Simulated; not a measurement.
# As4Ge4, PBE: a self-consistent calculation at fixed positions

Program: an electronic-structure code (development build), plane waves with its own PAW datasets. The cell is strained, with displaced atoms. It was generated, and needn't be a real material.

## Input

Lengths are in Å, energies in eV and positions fractional. Keys for the starting density, mixing and convergence are left out.

```yaml
crystal:
  lattice:
    - [-1.783394, 1.825017, 2.79106]
    - [5.728761, 1.691618, 3.117192]
    - [1.649995, 5.44436, -2.856486]
  atoms:
    - { symbol: As, position: [0.875482, 0.205237, 0.276704] }
    - { symbol: As, position: [0.446851, 0.715397, 0.272606] }
    - { symbol: As, position: [0.378481, 0.20703, 0.781915] }
    - { symbol: As, position: [0.897298, 0.699286, 0.815965] }
    - { symbol: Ge, position: [0.02811, 0.003003, 0.986956] }
    - { symbol: Ge, position: [0.472087, 0.493684, 0.008037] }
    - { symbol: Ge, position: [0.480398, 0.011619, 0.494382] }
    - { symbol: Ge, position: [0.987108, 0.463991, 0.496165] }
kpoints:
  mp_grid: { grid: [5, 3, 3], shift: [0.0, 0.5, 0.0] }
magnetization:
  spin_polarized: false
scf:
  occupations: { method: fermi_dirac }
  lower_state_search: "off"
hamiltonian:
  pseudopotentials: { kind: paw }
  xc: pbe
basis:
  ecutwfc: 420
```

## Result

- Free energy: -36602.6806 eV per cell, -4575.3351 eV per atom (its zero depends on the PAW datasets)
- Energy extrapolated to zero smearing: -36602.6332 eV per cell
- Valence electrons: 116
- k-points at the start of the run: 23
- Spin: not polarised

Electrons near each atom are the smooth valence density's integral over a sphere (radii in Å: As 1.40, Ge 1.40). The spheres may overlap, only waves up to 11 Å⁻¹ are summed, and the values aren't ionic charges.

| Atom | Electrons |
|---|---|
| As 1 | 14.27 |
| As 2 | 14.03 |
| As 3 | 14.33 |
| As 4 | 14.07 |
| Ge 5 | 13.10 |
| Ge 6 | 13.04 |
| Ge 7 | 12.94 |
| Ge 8 | 12.85 |

Long-wave Fourier components of the smooth valence density, as its integral over the cell times exp(-iG·r), in electrons:

| h k l | d, Å | Re | Im |
|---|---|---|---|
| 0 1 0 | 6.544 | 0.48 | -4.45 |
| 0 0 1 | 6.189 | 3.88 | -1.44 |
| 0 1 1 | 5.125 | -0.31 | 5.92 |
| 0 1 -1 | 4.054 | -2.35 | 4.80 |
| 1 0 0 | 3.768 | -1.76 | -0.95 |
| 1 1 0 | 3.374 | -2.95 | -6.14 |
| 1 0 -1 | 3.302 | -3.38 | -6.89 |
| 0 2 0 | 3.272 | 3.00 | -18.6 |
| 0 2 1 | 3.215 | -0.05 | -3.14 |
| 1 -1 0 | 3.167 | 2.15 | -0.29 |
| 1 0 1 | 3.141 | 7.10 | 1.37 |
| 0 0 2 | 3.095 | 3.12 | 19.6 |
| 0 1 2 | 3.086 | -3.46 | 0.62 |
| 1 1 1 | 3.051 | 7.01 | -20.3 |

This state isn't known to be the ground state.
